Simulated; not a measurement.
# Ga3LaRh2, r2SCAN: a self-consistent calculation at fixed positions

Program: an electronic-structure code (development build), plane waves with its own PAW datasets. The cell is a known structure type with other elements put in, then strained and with its atoms displaced. It was generated, and needn't be a real material.

## Input

Lengths are in Å, energies in eV and positions fractional. Keys for the starting density, mixing and convergence are left out.

```yaml
crystal:
  lattice:
    - [5.379374, -0.043121, -0.005897]
    - [-2.727031, 4.767214, 0.109367]
    - [-0.004632, 0.096516, 4.166644]
  atoms:
    - { symbol: Ga, position: [0.482029, 0.998806, 0.498723] }
    - { symbol: Ga, position: [0.533501, 0.456401, 0.486834] }
    - { symbol: Ga, position: [0.016867, 0.521944, 0.514164] }
    - { symbol: La, position: [0.973813, 0.042341, 0.023958] }
    - { symbol: Rh, position: [0.310756, 0.633809, 0.011245] }
    - { symbol: Rh, position: [0.666642, 0.348069, 0.034848] }
kpoints:
  mp_grid: { grid: [4, 4, 4], shift: [0.0, 0.0, 0.5] }
magnetization:
  spin_polarized: false
scf:
  occupations: { method: fermi_dirac }
  lower_state_search: "off"
hamiltonian:
  pseudopotentials: { kind: paw }
  xc: r2scan
basis:
  ecutwfc: 500
```

## Result

- Free energy: -30469.3568 eV per cell, -5078.2261 eV per atom (its zero depends on the PAW datasets)
- Energy extrapolated to zero smearing: -30469.2960 eV per cell
- Valence electrons: 84
- k-points at the start of the run: 32
- Spin: not polarised

Electrons near each atom are the smooth valence density's integral over a sphere (radii in Å: Ga 1.40, La 1.40, Rh 1.40). The spheres may overlap, only waves up to 11 Å⁻¹ are summed, and the values aren't ionic charges.

| Atom | Electrons |
|---|---|
| Ga 1 | 12.31 |
| Ga 2 | 12.59 |
| Ga 3 | 12.41 |
| La 4 | 8.30 |
| Rh 5 | 16.39 |
| Rh 6 | 16.60 |

Long-wave Fourier components of the smooth valence density, as its integral over the cell times exp(-iG·r), in electrons:

| h k l | d, Å | Re | Im |
|---|---|---|---|
| 0 1 0 | 4.742 | -21.2 | -4.26 |
| 1 -1 0 | 4.711 | -17.9 | -3.87 |
| 1 0 0 | 4.647 | -16.1 | 0.15 |
| 0 0 1 | 4.163 | 0.94 | -4.82 |
| 0 1 1 | 3.202 | -2.75 | 0.59 |
| 1 -1 -1 | 3.158 | 6.36 | 8.16 |
| 1 0 1 | 3.134 | 5.47 | 2.41 |
| 1 -1 1 | 3.083 | 3.09 | 6.74 |
| 1 0 -1 | 3.069 | 1.94 | -2.65 |
| 0 1 -1 | 3.060 | 1.07 | -1.67 |
| 1 -2 0 | 2.744 | 15.4 | 7.89 |
| 1 1 0 | 2.707 | 13.8 | 3.72 |
| 2 -1 0 | 2.689 | 15.2 | 11.5 |
| 0 2 0 | 2.371 | 20.4 | 0.43 |

This state isn't known to be the ground state.
